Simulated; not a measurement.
# O8CoW2Na2, r2SCAN: a self-consistent calculation at fixed positions

Program: an electronic-structure code (development build), plane waves with its own PAW datasets. The cell is a known structure type with other elements put in, at an estimated volume. It was generated, and needn't be a real material.

## Input

Lengths are in Å, energies in eV and positions fractional. Keys for the starting density, mixing and convergence are left out.

```yaml
crystal:
  lattice:
    - [5.139428, 0.0, 0.0]
    - [2.532112, 5.3128, 0.0]
    - [-0.156507, 2.320627, 5.685345]
  atoms:
    - { symbol: O, position: [0.033, 0.2413, 0.9237] }
    - { symbol: O, position: [0.967, 0.7587, 0.0763] }
    - { symbol: Co, position: [0.5, 0.0, 0.0] }
    - { symbol: W, position: [0.7374, 0.5335, 0.6644] }
    - { symbol: W, position: [0.2626, 0.4665, 0.3356] }
    - { symbol: O, position: [0.5492, 0.2783, 0.6668] }
    - { symbol: O, position: [0.4508, 0.7217, 0.3332] }
    - { symbol: O, position: [0.9554, 0.726, 0.5409] }
    - { symbol: O, position: [0.0446, 0.274, 0.4591] }
    - { symbol: O, position: [0.4868, 0.7506, 0.8065] }
    - { symbol: O, position: [0.5132, 0.2494, 0.1935] }
    - { symbol: Na, position: [0.977, 0.074, 0.257] }
    - { symbol: Na, position: [0.023, 0.926, 0.743] }
kpoints:
  mp_grid: { grid: [4, 4, 3], shift: [0.0, 0.0, 0.5] }
magnetization:
  spin_polarized: false
scf:
  occupations: { method: fermi_dirac, width: 0.0124 }
  lower_state_search: "off"
hamiltonian:
  pseudopotentials: { kind: paw }
  xc: r2scan
basis:
  ecutwfc: 500
```

## Result

- Free energy: -33455.2173 eV per cell, -2573.4783 eV per atom (its zero depends on the PAW datasets)
- Energy extrapolated to zero smearing: -33455.2147 eV per cell
- Valence electrons: 111
- k-points at the start of the run: 26
- Spin: not polarised

Electrons near each atom are the smooth valence density's integral over a sphere (radii in Å: O 0.95, Co 1.39, W 1.40, Na 1.40). The spheres may overlap, only waves up to 11 Å⁻¹ are summed, and the values aren't ionic charges.

| Atom | Electrons |
|---|---|
| O 1 | 5.71 |
| O 2 | 5.71 |
| Co 3 | 16.09 |
| W 4 | 12.86 |
| W 5 | 12.86 |
| O 6 | 5.69 |
| O 7 | 5.69 |
| O 8 | 5.72 |
| O 9 | 5.72 |
| O 10 | 5.70 |
| O 11 | 5.70 |
| Na 12 | 8.90 |
| Na 13 | 8.90 |

Long-wave Fourier components of the smooth valence density, as its integral over the cell times exp(-iG·r), in electrons:

| h k l | d, Å | Re | Im |
|---|---|---|---|
| 0 0 1 | 5.685 | 0.61 | 0.00 |
| 0 1 0 | 4.919 | 5.56 | 0.00 |
| 0 1 1 | 4.701 | 17.9 | 0.00 |
| 1 1 0 | 4.559 | -2.84 | 0.00 |
| 1 0 0 | 4.549 | -0.90 | 0.00 |
| 1 0 -1 | 3.951 | 1.88 | 0.00 |
| 1 1 1 | 3.857 | 1.95 | 0.00 |
| 1 1 -1 | 3.317 | -24.5 | 0.00 |
| 1 0 1 | 3.254 | -24.8 | 0.00 |
| 0 1 -1 | 3.174 | 29.9 | 0.00 |
| 0 1 2 | 3.001 | 8.42 | 0.00 |
| 1 -1 -1 | 2.888 | -29.8 | 0.00 |
| 1 2 1 | 2.856 | -31.1 | 0.00 |
| 0 0 2 | 2.843 | -5.70 | 0.00 |

This state isn't known to be the ground state.
